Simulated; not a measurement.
# Yb2In6, r2SCAN: a self-consistent calculation at fixed positions

Program: an electronic-structure code (development build), plane waves with its own PAW datasets. The cell matches entry 2310955 of the Crystallography Open Database, at 1.016 times its volume per atom.

## Input

Lengths are in Å, energies in eV and positions fractional. Keys for the starting density, mixing and convergence are left out.

```yaml
crystal:
  lattice:
    - [4.6402497, 0.0, 0.0]
    - [0.0, 9.28049939, 0.0]
    - [0.0, 0.0, 4.6402497]
  atoms:
    - { symbol: Yb, position: [0.0, 0.0, 0.0] }
    - { symbol: Yb, position: [0.0, 0.5, 0.0] }
    - { symbol: In, position: [0.0, 0.25, 0.5] }
    - { symbol: In, position: [0.0, 0.75, 0.5] }
    - { symbol: In, position: [0.5, 0.0, 0.5] }
    - { symbol: In, position: [0.5, 0.5, 0.5] }
    - { symbol: In, position: [0.5, 0.25, 0.0] }
    - { symbol: In, position: [0.5, 0.75, 0.0] }
kpoints:
  mp_grid: { grid: [4, 2, 4], shift: [0.0, 0.0, 0.0] }
magnetization:
  spin_polarized: false
scf:
  occupations: { method: fermi_dirac }
hamiltonian:
  pseudopotentials: { kind: paw }
  xc: r2scan
basis:
  ecutwfc: 500
```

## Result

- Free energy: -61286.6182 eV per cell, -7660.8273 eV per atom (its zero depends on the PAW datasets)
- Energy extrapolated to zero smearing: -61286.5036 eV per cell
- Valence electrons: 126
- k-points at the start of the run: 12
- Spin: not polarised

Electrons near each atom are the smooth valence density's integral over a sphere (radii in Å: Yb 1.40, In 1.40). The spheres may overlap, only waves up to 11 Å⁻¹ are summed, and the values aren't ionic charges.

| Atom | Electrons |
|---|---|
| Yb 1 | 22.03 |
| Yb 2 | 22.03 |
| In 3 | 11.46 |
| In 4 | 11.46 |
| In 5 | 11.46 |
| In 6 | 11.46 |
| In 7 | 11.46 |
| In 8 | 11.46 |

Long-wave Fourier components of the smooth valence density, as its integral over the cell times exp(-iG·r), in electrons:

| h k l | d, Å | Re | Im |
|---|---|---|---|
| 0 0 1 | 4.640 | 19.8 | 0.00 |
| 1 0 0 | 4.640 | 19.8 | 0.00 |
| 0 2 0 | 4.640 | 19.8 | 0.00 |
| 1 0 1 | 3.281 | 18.1 | 0.00 |
| 1 0 -1 | 3.281 | 18.1 | 0.00 |
| 0 2 1 | 3.281 | 18.1 | 0.00 |
| 0 2 -1 | 3.281 | 18.1 | 0.00 |
| 1 2 0 | 3.281 | 18.1 | 0.00 |
| 1 -2 0 | 3.281 | 18.1 | 0.00 |
| 1 2 1 | 2.679 | 71.1 | 0.00 |
| 1 2 -1 | 2.679 | 71.1 | 0.00 |
| 1 -2 1 | 2.679 | 71.1 | 0.00 |
| 1 -2 -1 | 2.679 | 71.1 | 0.00 |
| 0 0 2 | 2.320 | 62.0 | 0.00 |

This state isn't known to be the ground state.
